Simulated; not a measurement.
# InKRb2F6O, a composed functional: a self-consistent calculation at fixed positions

Program: an electronic-structure code (development build), plane waves with its own PAW datasets. The cell is a crystal's, with a point defect. It was generated, and needn't be a real material.

## Input

Lengths are in Å, energies in eV and positions fractional. Keys for the starting density, mixing and convergence are left out.

```yaml
crystal:
  lattice:
    - [0.01699, 6.593648, 0.002702]
    - [6.634286, 0.01699, -0.023668]
    - [3.34241, 3.303404, -4.760473]
  atoms:
    - { symbol: In, position: [0.000924, 0.00072, 0.999739] }
    - { symbol: K, position: [0.499455, 0.498433, 0.001025] }
    - { symbol: Rb, position: [0.752175, 0.252188, 0.49857] }
    - { symbol: Rb, position: [0.246097, 0.745471, 0.503057] }
    - { symbol: F, position: [0.261321, 0.809445, 0.995324] }
    - { symbol: F, position: [0.810198, 0.739588, 0.999146] }
    - { symbol: F, position: [0.739444, 0.191402, 0.000753] }
    - { symbol: F, position: [0.194352, 0.257396, 0.003683] }
    - { symbol: F, position: [0.214451, 0.212178, 0.572559] }
    - { symbol: F, position: [0.785136, 0.78332, 0.428658] }
    - { symbol: O, position: [0.777894, 0.86372, 0.878703] }
kpoints:
  mp_grid: { grid: [4, 4, 4], shift: [0.5, 0.0, 0.0] }
magnetization:
  spin_polarized: false
scf:
  occupations: { method: fermi_dirac }
  lower_state_search: "off"
hamiltonian:
  pseudopotentials: { kind: paw }
  xc: { exchange: { b88: 0.8, rpw86: 0.2 }, correlation: pbesol }
basis:
  ecutwfc: 420
```

## Result

- Free energy: -19200.8932 eV per cell, -1745.5357 eV per atom (its zero depends on the PAW datasets)
- Energy extrapolated to zero smearing: -19200.8841 eV per cell
- Valence electrons: 88
- k-points at the start of the run: 32
- Spin: not polarised

Electrons near each atom are the smooth valence density's integral over a sphere (radii in Å: In 1.40, K 1.40, Rb 1.40, F 0.96, O 0.95). The spheres may overlap, only waves up to 11 Å⁻¹ are summed, and the values aren't ionic charges.

| Atom | Electrons |
|---|---|
| In 1 | 11.67 |
| K 2 | 7.90 |
| Rb 3 | 7.45 |
| Rb 4 | 7.43 |
| F 5 | 6.69 |
| F 6 | 8.46 |
| F 7 | 6.69 |
| F 8 | 6.69 |
| F 9 | 6.70 |
| F 10 | 6.70 |
| O 11 | 7.91 |

Long-wave Fourier components of the smooth valence density, as its integral over the cell times exp(-iG·r), in electrons:

| h k l | d, Å | Re | Im |
|---|---|---|---|
| 0 1 1 | 5.457 | 9.73 | 5.37 |
| 0 1 0 | 5.421 | 13.7 | 3.72 |
| 1 0 0 | 5.419 | 11.1 | 5.15 |
| 1 0 1 | 5.415 | 6.68 | 4.10 |
| 0 0 1 | 4.750 | 22.1 | 3.95 |
| 1 1 1 | 4.689 | 11.4 | 0.83 |
| 1 -1 0 | 4.665 | 20.8 | 2.54 |
| 1 1 2 | 3.344 | 8.72 | -2.65 |
| 1 -1 -1 | 3.337 | 16.4 | -0.85 |
| 1 1 0 | 3.329 | 9.27 | 3.59 |
| 1 -1 1 | 3.319 | 12.7 | 4.34 |
| 0 2 1 | 3.317 | 10.9 | 3.25 |
| 2 0 1 | 3.297 | 10.1 | -2.02 |
| 0 1 2 | 2.866 | -4.87 | 2.77 |

This state isn't known to be the ground state.
